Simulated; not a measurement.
# NiBe2Ca3Cl2Ga2Al2, PBE: a self-consistent calculation at fixed positions

Program: an electronic-structure code (development build), plane waves with its own PAW datasets. The cell is a stack of two films. It was generated, and needn't be a real material.

## Input

Lengths are in Å, energies in eV and positions fractional. Keys for the starting density, mixing and convergence are left out.

```yaml
crystal:
  lattice:
    - [6.975974, 0.028439, -0.048737]
    - [1.15692, -3.913624, -0.073802]
    - [-0.058594, 0.144602, 8.706384]
  atoms:
    - { symbol: Ni, position: [0.847151, 0.813027, 0.32947] }
    - { symbol: Be, position: [0.775843, 0.871218, 0.105278] }
    - { symbol: Be, position: [0.832236, 0.323792, 0.318398] }
    - { symbol: Ca, position: [0.956424, 0.248011, 0.036577] }
    - { symbol: Ca, position: [0.574512, 0.475724, 0.143376] }
    - { symbol: Cl, position: [0.502968, 0.993102, 0.413992] }
    - { symbol: Cl, position: [0.178419, 0.655423, 0.241697] }
    - { symbol: Ga, position: [0.510023, 0.02154, 0.908712] }
    - { symbol: Ga, position: [0.861817, 0.359624, 0.553491] }
    - { symbol: Ca, position: [0.189508, 0.708136, 0.731453] }
    - { symbol: Al, position: [0.604681, 0.976098, 0.613983] }
    - { symbol: Al, position: [0.744594, 0.412878, 0.836246] }
kpoints:
  mp_grid: { grid: [3, 5, 2], shift: [0.0, 0.0, 0.0] }
magnetization:
  spin_polarized: false
scf:
  occupations: { method: fermi_dirac }
  lower_state_search: "off"
hamiltonian:
  pseudopotentials: { kind: paw }
  xc: pbe
basis:
  ecutwfc: 420
```

## Result

- Free energy: -22272.3209 eV per cell, -1856.0267 eV per atom (its zero depends on the PAW datasets)
- Energy extrapolated to zero smearing: -22272.2035 eV per cell
- Valence electrons: 98
- k-points at the start of the run: 16
- Spin: not polarised

Electrons near each atom are the smooth valence density's integral over a sphere (radii in Å: Ni 1.38, Be 1.31, Ca 1.40, Cl 1.28, Ga 1.40, Al 1.40). The spheres may overlap, only waves up to 11 Å⁻¹ are summed, and the values aren't ionic charges.

| Atom | Electrons |
|---|---|
| Ni 1 | 17.96 |
| Be 2 | 2.27 |
| Be 3 | 2.51 |
| Ca 4 | 8.91 |
| Ca 5 | 8.84 |
| Cl 6 | 6.47 |
| Cl 7 | 6.24 |
| Ga 8 | 12.11 |
| Ga 9 | 12.17 |
| Ca 10 | 8.32 |
| Al 11 | 2.77 |
| Al 12 | 2.31 |

Long-wave Fourier components of the smooth valence density, as its integral over the cell times exp(-iG·r), in electrons:

| h k l | d, Å | Re | Im |
|---|---|---|---|
| 0 0 1 | 8.702 | -1.13 | -13.4 |
| 1 0 0 | 6.698 | 5.15 | 23.2 |
| 1 0 -1 | 5.317 | -26.2 | -1.82 |
| 1 0 1 | 5.298 | 1.16 | -15.0 |
| 0 0 2 | 4.351 | -1.41 | 7.80 |
| 0 1 0 | 3.917 | 3.43 | 6.57 |
| 1 1 0 | 3.887 | -5.32 | 3.43 |
| 1 0 -2 | 3.655 | 0.63 | 16.6 |
| 1 0 2 | 3.643 | -7.41 | 2.86 |
| 0 1 -1 | 3.617 | -7.12 | -9.27 |
| 1 1 -1 | 3.597 | -7.22 | -4.15 |
| 0 1 1 | 3.528 | 14.1 | -5.65 |
| 1 1 1 | 3.503 | 12.9 | -0.46 |
| 2 0 0 | 3.349 | 7.06 | 12.8 |

This state isn't known to be the ground state.
